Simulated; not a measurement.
# Cu4CdYb, LDA: a self-consistent calculation at fixed positions

Program: an electronic-structure code (development build), plane waves with its own PAW datasets. The cell matches entry 7222719 of the Crystallography Open Database, at 1.040 times its volume per atom.

## Input

Lengths are in Å, energies in eV and positions fractional. Keys for the starting density, mixing and convergence are left out.

```yaml
crystal:
  lattice:
    - [0.0, 3.61217938, 3.61217938]
    - [3.61217938, 0.0, 3.61217938]
    - [3.61217938, 3.61217938, 0.0]
  atoms:
    - { symbol: Cu, position: [0.37413, 0.37413, 0.37413], spin: 1, spin_axis: [1.0, 0.0, 0.0] }
    - { symbol: Cu, position: [0.87761, 0.37413, 0.37413], spin: 1, spin_axis: [-0.5, 0.86602, 0.0] }
    - { symbol: Cu, position: [0.37413, 0.37413, 0.87761], spin: 1, spin_axis: [-0.49999, -0.86603, 0.0] }
    - { symbol: Cu, position: [0.37413, 0.87761, 0.37413], spin: 1, spin_axis: [1.0, 1.0e-05, 0.0] }
    - { symbol: Cd, position: [0.0, 0.0, 0.0] }
    - { symbol: Yb, position: [0.75, 0.75, 0.75], spin: 1, spin_axis: [-0.50002, 0.86602, 0.0] }
kpoints:
  mp_grid: { grid: [4, 4, 4], shift: [0.0, 0.0, 0.0] }
magnetization:
  noncollinear: true
  spin_orbit: false
scf:
  occupations: { method: fermi_dirac, width: 0.0449 }
hamiltonian:
  pseudopotentials: { kind: paw }
  xc: lda
basis:
  ecutwfc: 420
```

## Result

- Free energy: -47902.2102 eV per cell, -7983.7017 eV per atom (its zero depends on the PAW datasets)
- Energy extrapolated to zero smearing: -47902.1802 eV per cell
- Valence electrons: 120
- k-points at the start of the run: 36
- Spin: spinor wavefunctions, with every site's spin moment under 0.01 μB

Electrons near each atom are the smooth valence density's integral over a sphere (radii in Å: Cu 1.40, Cd 1.40, Yb 1.40). The spheres may overlap, only waves up to 11 Å⁻¹ are summed, and the values aren't ionic charges.

| Atom | Electrons |
|---|---|
| Cu 1 | 18.62 |
| Cu 2 | 18.62 |
| Cu 3 | 18.62 |
| Cu 4 | 18.62 |
| Cd 5 | 18.79 |
| Yb 6 | 22.09 |

Long-wave Fourier components of the smooth valence density, as its integral over the cell times exp(-iG·r), in electrons:

| h k l | d, Å | Re | Im |
|---|---|---|---|
| 0 0 1 | 4.171 | -6.79 | -4.33 |
| 0 1 0 | 4.171 | -6.79 | -4.33 |
| 1 0 0 | 4.171 | -6.79 | -4.33 |
| 1 1 1 | 4.171 | -6.79 | 4.33 |
| 0 1 1 | 3.612 | -3.76 | 0.00 |
| 1 0 1 | 3.612 | -3.76 | 0.00 |
| 1 1 0 | 3.612 | -3.76 | 0.00 |
| 0 1 -1 | 2.554 | 26.6 | 0.00 |
| 1 0 -1 | 2.554 | 26.6 | 0.00 |
| 1 1 2 | 2.554 | 26.6 | 0.00 |
| 1 -1 0 | 2.554 | 26.6 | 0.00 |
| 1 2 1 | 2.554 | 26.6 | 0.00 |
| 2 1 1 | 2.554 | 26.6 | 0.00 |
| 0 1 2 | 2.178 | 27.3 | -29.9 |

This state isn't known to be the ground state.
